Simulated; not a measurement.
# Ti4C4O12, PBE +U: a self-consistent calculation at fixed positions

Program: an electronic-structure code (development build), plane waves with its own PAW datasets. The cell is a known structure type with other elements put in, at an estimated volume. It was generated, and needn't be a real material.

## Input

Lengths are in Å, energies in eV and positions fractional. Keys for the starting density, mixing and convergence are left out.

```yaml
crystal:
  lattice:
    - [2.31229667, 1.33500259, 4.99584676]
    - [-2.31229667, 4.00500978, 0.0]
    - [2.31229667, 6.67501697, -4.99584676]
  atoms:
    - { symbol: Ti, position: [0.0, 0.0, 0.0], spin: 1.0 }
    - { symbol: Ti, position: [0.5, 0.0, 0.5], spin: -1.0 }
    - { symbol: Ti, position: [0.0, 0.5, 0.5], spin: 1.0 }
    - { symbol: Ti, position: [0.5, 0.5, 0.0], spin: -1.0 }
    - { symbol: C, position: [0.0, 0.25, 0.25] }
    - { symbol: C, position: [0.5, 0.25, 0.75] }
    - { symbol: C, position: [0.0, 0.75, 0.75] }
    - { symbol: C, position: [0.5, 0.75, 0.25] }
    - { symbol: O, position: [0.139, 0.972, 0.389] }
    - { symbol: O, position: [0.639, 0.972, 0.889] }
    - { symbol: O, position: [0.0, 0.528, 0.25] }
    - { symbol: O, position: [0.5, 0.528, 0.75] }
    - { symbol: O, position: [0.361, 0.25, 0.611] }
    - { symbol: O, position: [0.861, 0.25, 0.111] }
    - { symbol: O, position: [0.361, 0.028, 0.111] }
    - { symbol: O, position: [0.861, 0.028, 0.611] }
    - { symbol: O, position: [0.0, 0.472, 0.75] }
    - { symbol: O, position: [0.5, 0.472, 0.25] }
    - { symbol: O, position: [0.139, 0.75, 0.889] }
    - { symbol: O, position: [0.639, 0.75, 0.389] }
kpoints:
  mp_grid: { grid: [4, 5, 3], shift: [0.5, 0.0, 0.0] }
magnetization:
  spin_polarized: true
scf:
  occupations: { method: fermi_dirac }
hamiltonian:
  pseudopotentials: { kind: paw }
  xc: pbe
  hubbard:
    projectors: all-electron-ortho-atomic
    sites: [{ species: Ti, l: d, u_eff: 2.53 }]
basis:
  ecutwfc: 420
```

## Result

- Free energy: -17809.3763 eV per cell, -890.4688 eV per atom (its zero depends on the PAW datasets)
- Energy extrapolated to zero smearing: -17809.3735 eV per cell
- Valence electrons: 136
- k-points at the start of the run: 30
- Spin: collinear
- Total spin moment of the cell: about 0.0 μB

Electrons near each atom are the smooth valence density's integral over a sphere (radii in Å: Ti 1.40, C 1.06, O 0.95). The spheres may overlap, only waves up to 11 Å⁻¹ are summed, and the values aren't ionic charges. The spin moments are the program's own, from other spheres that don't overlap.

| Atom | Electrons | Spin moment, μB |
|---|---|---|
| Ti 1 | 11.36 | 1.30 |
| Ti 2 | 11.36 | -1.30 |
| Ti 3 | 11.36 | 1.30 |
| Ti 4 | 11.36 | -1.30 |
| C 5 | 5.99 | 0.01 |
| C 6 | 5.99 | -0.01 |
| C 7 | 5.99 | 0.01 |
| C 8 | 5.99 | -0.01 |
| O 9 | 6.04 | 0.01 |
| O 10 | 6.04 | -0.01 |
| O 11 | 6.04 | -0.01 |
| O 12 | 6.04 | 0.01 |
| O 13 | 6.04 | -0.01 |
| O 14 | 6.04 | 0.01 |
| O 15 | 6.04 | -0.01 |
| O 16 | 6.04 | 0.01 |
| O 17 | 6.04 | -0.01 |
| O 18 | 6.04 | 0.01 |
| O 19 | 6.04 | 0.01 |
| O 20 | 6.04 | -0.01 |

Long-wave Fourier components of the smooth valence density, as its integral over the cell times exp(-iG·r), in electrons:

| h k l | d, Å | Re | Im |
|---|---|---|---|
| 0 0 2 | 3.532 | 10.9 | 0.00 |
| 1 1 1 | 3.532 | 10.9 | 0.00 |
| 1 -1 -1 | 3.532 | 10.9 | 0.00 |
| 2 0 0 | 2.736 | 45.7 | 0.00 |
| 1 -1 -3 | 2.736 | 45.7 | 0.00 |
| 1 1 -1 | 2.736 | 45.7 | 0.00 |
| 2 0 -2 | 2.498 | -27.7 | 0.00 |
| 1 1 3 | 2.312 | 9.98 | 0.00 |
| 1 -1 1 | 2.312 | 9.98 | 0.00 |
| 0 2 2 | 2.312 | 10.0 | 0.00 |
| 0 1 4 | 2.098 | -30.0 | 0.00 |
| 0 1 -2 | 2.098 | 30.0 | 0.00 |
| 2 1 2 | 2.098 | 30.0 | 0.00 |
| 2 -1 0 | 2.098 | -30.0 | 0.00 |

This state isn't known to be the ground state.
